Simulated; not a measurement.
# CdN2Cs2, a composed functional: a self-consistent calculation at fixed positions

Program: an electronic-structure code (development build), plane waves with its own PAW datasets. The cell is a known structure type with other elements put in, at an estimated volume. It was generated, and needn't be a real material.

## Input

Lengths are in Å, energies in eV and positions fractional. Keys for the starting density, mixing and convergence are left out.

```yaml
crystal:
  lattice:
    - [4.619201, 4.619201, 0.0]
    - [4.619201, -4.619201, 0.0]
    - [0.0, 0.0, -4.462526]
  atoms:
    - { symbol: Cd, position: [0.0, 0.0, 0.0] }
    - { symbol: "N", position: [0.25, 0.75, 0.0] }
    - { symbol: "N", position: [0.75, 0.25, 0.0] }
    - { symbol: Cs, position: [0.233, 0.233, 0.5] }
    - { symbol: Cs, position: [0.767, 0.767, 0.5] }
kpoints:
  mp_grid: { grid: [3, 3, 4], shift: [0.5, 0.5, 0.5] }
magnetization:
  spin_polarized: false
scf:
  occupations: { method: fermi_dirac }
  lower_state_search: "off"
hamiltonian:
  pseudopotentials: { kind: paw }
  xc:
    exchange: { pbe: { weight: 1.0, kappa: 0.657, mu: 0.2319 } }
    correlation: lda
basis:
  ecutwfc: 420
```

## Result

- Free energy: -20572.7484 eV per cell, -4114.5497 eV per atom (its zero depends on the PAW datasets)
- Energy extrapolated to zero smearing: -20572.6069 eV per cell
- Valence electrons: 48
- k-points at the start of the run: 8
- Spin: not polarised

Electrons near each atom are the smooth valence density's integral over a sphere (radii in Å: Cd 1.40, N 1.02, Cs 1.40). The spheres may overlap, only waves up to 11 Å⁻¹ are summed, and the values aren't ionic charges.

| Atom | Electrons |
|---|---|
| Cd 1 | 18.84 |
| N 2 | 4.33 |
| N 3 | 4.33 |
| Cs 4 | 6.70 |
| Cs 5 | 6.70 |

Long-wave Fourier components of the smooth valence density, as its integral over the cell times exp(-iG·r), in electrons:

| h k l | d, Å | Re | Im |
|---|---|---|---|
| 1 0 0 | 6.532 | 19.5 | 0.00 |
| 0 1 0 | 6.532 | 19.5 | 0.00 |
| 1 1 0 | 4.619 | 15.0 | 0.00 |
| 1 -1 0 | 4.619 | 18.3 | 0.00 |
| 0 0 1 | 4.463 | 14.8 | 0.00 |
| 0 1 1 | 3.685 | 14.2 | 0.00 |
| 0 1 -1 | 3.685 | 14.2 | 0.00 |
| 1 0 1 | 3.685 | 14.2 | 0.00 |
| 1 0 -1 | 3.685 | 14.2 | 0.00 |
| 2 0 0 | 3.266 | 0.07 | 0.00 |
| 0 2 0 | 3.266 | 0.07 | 0.00 |
| 1 1 1 | 3.209 | 27.8 | 0.00 |
| 1 1 -1 | 3.209 | 27.8 | 0.00 |
| 1 -1 1 | 3.209 | 0.07 | 0.00 |

This state isn't known to be the ground state.
